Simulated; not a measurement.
# S2Pr2, r2SCAN: a self-consistent calculation at fixed positions

Program: an electronic-structure code (development build), plane waves with its own PAW datasets. The cell matches entry 1539494 of the Crystallography Open Database, at 0.969 times its volume per atom.

## Input

Lengths are in Å, energies in eV and positions fractional. Keys for the starting density, mixing and convergence are left out.

```yaml
crystal:
  lattice:
    - [2.851745, 2.851745, 5.70349]
    - [-2.851745, 2.851745, 0.0]
    - [2.851745, 2.851745, 0.0]
  atoms:
    - { symbol: S, position: [0.0, 0.5, 0.5] }
    - { symbol: S, position: [0.5, 0.0, 0.5] }
    - { symbol: Pr, position: [0.0, 0.0, 0.0], spin: 2.0 }
    - { symbol: Pr, position: [0.5, 0.5, 0.0], spin: 2.0 }
kpoints:
  mp_grid: { grid: [3, 5, 6], shift: [0.5, 0.5, 0.0] }
magnetization:
  spin_polarized: true
scf:
  occupations: { method: fermi_dirac }
hamiltonian:
  pseudopotentials: { kind: paw }
  xc: r2scan
basis:
  ecutwfc: 500
```

## Result

- Free energy: -15718.8659 eV per cell, -3929.7165 eV per atom (its zero depends on the PAW datasets)
- Energy extrapolated to zero smearing: -15718.7601 eV per cell
- Valence electrons: 38
- k-points at the start of the run: 46 (the crystal's symmetry wasn't imposed)
- Spin: collinear
- Total spin moment of the cell: about 5.0 μB

Electrons near each atom are the smooth valence density's integral over a sphere (radii in Å: S 1.32, Pr 1.40). The spheres may overlap, only waves up to 11 Å⁻¹ are summed, and the values aren't ionic charges. The spin moments are the program's own, from other spheres that don't overlap.

| Atom | Electrons | Spin moment, μB |
|---|---|---|
| S 1 | 5.53 | -0.03 |
| S 2 | 5.53 | -0.03 |
| Pr 3 | 10.54 | 2.29 |
| Pr 4 | 10.54 | 2.29 |

Long-wave Fourier components of the smooth valence density, as its integral over the cell times exp(-iG·r), in electrons:

| h k l | d, Å | Re | Im |
|---|---|---|---|
| 1 1 0 | 3.293 | 6.63 | 0.00 |
| 1 -1 0 | 3.293 | 6.60 | 0.00 |
| 0 0 1 | 3.293 | 6.60 | 0.00 |
| 2 0 1 | 3.293 | 6.59 | 0.00 |
| 1 1 1 | 2.852 | 15.5 | 0.00 |
| 2 0 0 | 2.852 | 15.5 | 0.00 |
| 1 -1 1 | 2.852 | 15.5 | 0.00 |
| 0 2 0 | 2.017 | 6.75 | 0.00 |
| 1 1 -1 | 2.017 | 6.75 | 0.00 |
| 1 -1 -1 | 2.017 | 6.74 | 0.00 |
| 3 1 1 | 2.017 | 6.75 | 0.00 |
| 3 -1 1 | 2.017 | 6.73 | 0.00 |
| 2 0 2 | 2.017 | 6.74 | 0.00 |
| 0 2 1 | 1.720 | 2.41 | 0.00 |

This state isn't known to be the ground state. An open f shell has many self-consistent states, and a run often ends in a higher one.
